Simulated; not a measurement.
# Si2H10B4, r2SCAN: a self-consistent calculation at fixed positions

Program: an electronic-structure code (development build), plane waves with its own PAW datasets. The cell is a known structure type with other elements put in, then strained and with its atoms displaced. It was generated, and needn't be a real material.

## Input

Lengths are in Å, energies in eV and positions fractional. Keys for the starting density, mixing and convergence are left out.

```yaml
crystal:
  lattice:
    - [-0.001878, 5.012497, 0.025629]
    - [5.097215, -0.001878, -0.025981]
    - [2.571503, 2.481799, -4.563948]
  atoms:
    - { symbol: Si, position: [0.226623, 0.227742, 0.544519] }
    - { symbol: Si, position: [0.75166, 0.759895, 0.466012] }
    - { symbol: H, position: [0.795794, 0.317063, 0.723266] }
    - { symbol: H, position: [0.299023, 0.471747, 0.699122] }
    - { symbol: H, position: [0.494551, 0.997753, 0.709581] }
    - { symbol: H, position: [0.968338, 0.791527, 0.745828] }
    - { symbol: H, position: [0.686385, 0.524146, 0.286211] }
    - { symbol: H, position: [0.185662, 0.679926, 0.295575] }
    - { symbol: H, position: [0.045706, 0.170737, 0.276048] }
    - { symbol: H, position: [0.512004, 0.017443, 0.290775] }
    - { symbol: H, position: [0.99891, 0.04648, 0.989774] }
    - { symbol: H, position: [0.512175, 0.522652, 0.007662] }
    - { symbol: B, position: [0.885958, 0.342317, 0.023768] }
    - { symbol: B, position: [0.380153, 0.151072, 0.990107] }
    - { symbol: B, position: [0.100753, 0.617642, 0.041005] }
    - { symbol: B, position: [0.607142, 0.879798, 0.999378] }
kpoints:
  mp_grid: { grid: [4, 4, 4], shift: [0.5, 0.5, 0.0] }
magnetization:
  spin_polarized: false
scf:
  occupations: { method: fermi_dirac }
  lower_state_search: "off"
hamiltonian:
  pseudopotentials: { kind: paw }
  xc: r2scan
basis:
  ecutwfc: 500
```

## Result

- Free energy: -2041.8998 eV per cell, -127.6187 eV per atom (its zero depends on the PAW datasets)
- Energy extrapolated to zero smearing: -2041.8418 eV per cell
- Valence electrons: 30
- k-points at the start of the run: 32
- Spin: not polarised

Electrons near each atom are the smooth valence density's integral over a sphere (radii in Å: Si 1.40, H 0.66, B 1.15). The spheres may overlap, only waves up to 11 Å⁻¹ are summed, and the values aren't ionic charges.

| Atom | Electrons |
|---|---|
| Si 1 | 2.98 |
| Si 2 | 2.95 |
| H 3 | 0.57 |
| H 4 | 0.58 |
| H 5 | 0.57 |
| H 6 | 0.54 |
| H 7 | 0.57 |
| H 8 | 0.56 |
| H 9 | 0.58 |
| H 10 | 0.57 |
| H 11 | 0.61 |
| H 12 | 0.54 |
| B 13 | 2.43 |
| B 14 | 2.42 |
| B 15 | 2.36 |
| B 16 | 2.42 |

Long-wave Fourier components of the smooth valence density, as its integral over the cell times exp(-iG·r), in electrons:

| h k l | d, Å | Re | Im |
|---|---|---|---|
| 0 0 1 | 4.563 | 4.00 | -0.50 |
| 0 1 1 | 4.470 | 1.11 | -0.10 |
| 0 1 0 | 4.431 | 0.37 | -0.70 |
| 1 0 0 | 4.412 | 0.34 | 0.07 |
| 1 0 1 | 4.375 | 0.65 | -0.30 |
| 1 -1 0 | 3.575 | -0.16 | 0.39 |
| 1 1 1 | 3.573 | -0.40 | -0.26 |
| 1 -1 -1 | 2.834 | -2.36 | -0.04 |
| 1 1 0 | 2.813 | -2.63 | -0.21 |
| 1 1 2 | 2.813 | -2.10 | -0.36 |
| 1 -1 1 | 2.795 | -2.02 | 0.58 |
| 0 1 2 | 2.624 | -0.51 | 0.48 |
| 1 0 -1 | 2.613 | 0.05 | 0.42 |
| 0 1 -1 | 2.600 | -0.46 | -0.60 |

This state isn't known to be the ground state.
